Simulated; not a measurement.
# Ba2Zn2P2F2, r2SCAN: a self-consistent calculation at fixed positions

Program: an electronic-structure code (development build), plane waves with its own PAW datasets. The cell is strained, with displaced atoms. It was generated, and needn't be a real material.

## Input

Lengths are in Å, energies in eV and positions fractional. Keys for the starting density, mixing and convergence are left out.

```yaml
crystal:
  lattice:
    - [4.222844, -0.040097, -0.065304]
    - [-0.040097, 4.420577, 0.081252]
    - [-0.148595, 0.184882, 9.635935]
  atoms:
    - { symbol: Ba, position: [0.312177, 0.22835, 0.317082] }
    - { symbol: Ba, position: [0.768774, 0.763649, 0.649041] }
    - { symbol: Zn, position: [0.274561, 0.718314, 0.024613] }
    - { symbol: Zn, position: [0.797154, 0.264535, 0.018813] }
    - { symbol: P, position: [0.771255, 0.794463, 0.147317] }
    - { symbol: P, position: [0.209924, 0.290251, 0.835476] }
    - { symbol: F, position: [0.195274, 0.694934, 0.502719] }
    - { symbol: F, position: [0.785232, 0.25141, 0.509308] }
kpoints:
  mp_grid: { grid: [4, 4, 2], shift: [0.5, 0.5, 0.0] }
magnetization:
  spin_polarized: false
scf:
  occupations: { method: fermi_dirac }
  lower_state_search: "off"
hamiltonian:
  pseudopotentials: { kind: paw }
  xc: r2scan
basis:
  ecutwfc: 500
```

## Result

- Free energy: -21727.5257 eV per cell, -2715.9407 eV per atom (its zero depends on the PAW datasets)
- Energy extrapolated to zero smearing: -21727.5250 eV per cell
- Valence electrons: 68
- k-points at the start of the run: 16
- Spin: not polarised

Electrons near each atom are the smooth valence density's integral over a sphere (radii in Å: Ba 1.40, Zn 1.40, P 1.39, F 0.96). The spheres may overlap, only waves up to 11 Å⁻¹ are summed, and the values aren't ionic charges.

| Atom | Electrons |
|---|---|
| Ba 1 | 7.31 |
| Ba 2 | 7.39 |
| Zn 3 | 11.18 |
| Zn 4 | 11.19 |
| P 5 | 4.57 |
| P 6 | 4.30 |
| F 7 | 6.74 |
| F 8 | 6.73 |

Long-wave Fourier components of the smooth valence density, as its integral over the cell times exp(-iG·r), in electrons:

| h k l | d, Å | Re | Im |
|---|---|---|---|
| 0 0 1 | 9.628 | 5.33 | -3.14 |
| 0 0 2 | 4.814 | 23.9 | -7.99 |
| 0 1 0 | 4.418 | -3.77 | -0.47 |
| 1 0 0 | 4.221 | 4.66 | 0.42 |
| 0 1 1 | 4.073 | -4.59 | -1.92 |
| 0 1 -1 | 3.960 | 2.50 | 0.62 |
| 1 0 -1 | 3.910 | 3.13 | -3.84 |
| 1 0 1 | 3.823 | -5.33 | 1.21 |
| 0 1 2 | 3.317 | 6.01 | 0.97 |
| 1 0 -2 | 3.223 | -4.99 | 3.31 |
| 0 0 3 | 3.209 | 7.79 | -3.81 |
| 0 1 -2 | 3.196 | -15.0 | 1.23 |
| 1 0 2 | 3.127 | 14.2 | -0.11 |
| 1 -1 0 | 3.079 | -17.3 | 5.26 |

This state isn't known to be the ground state.
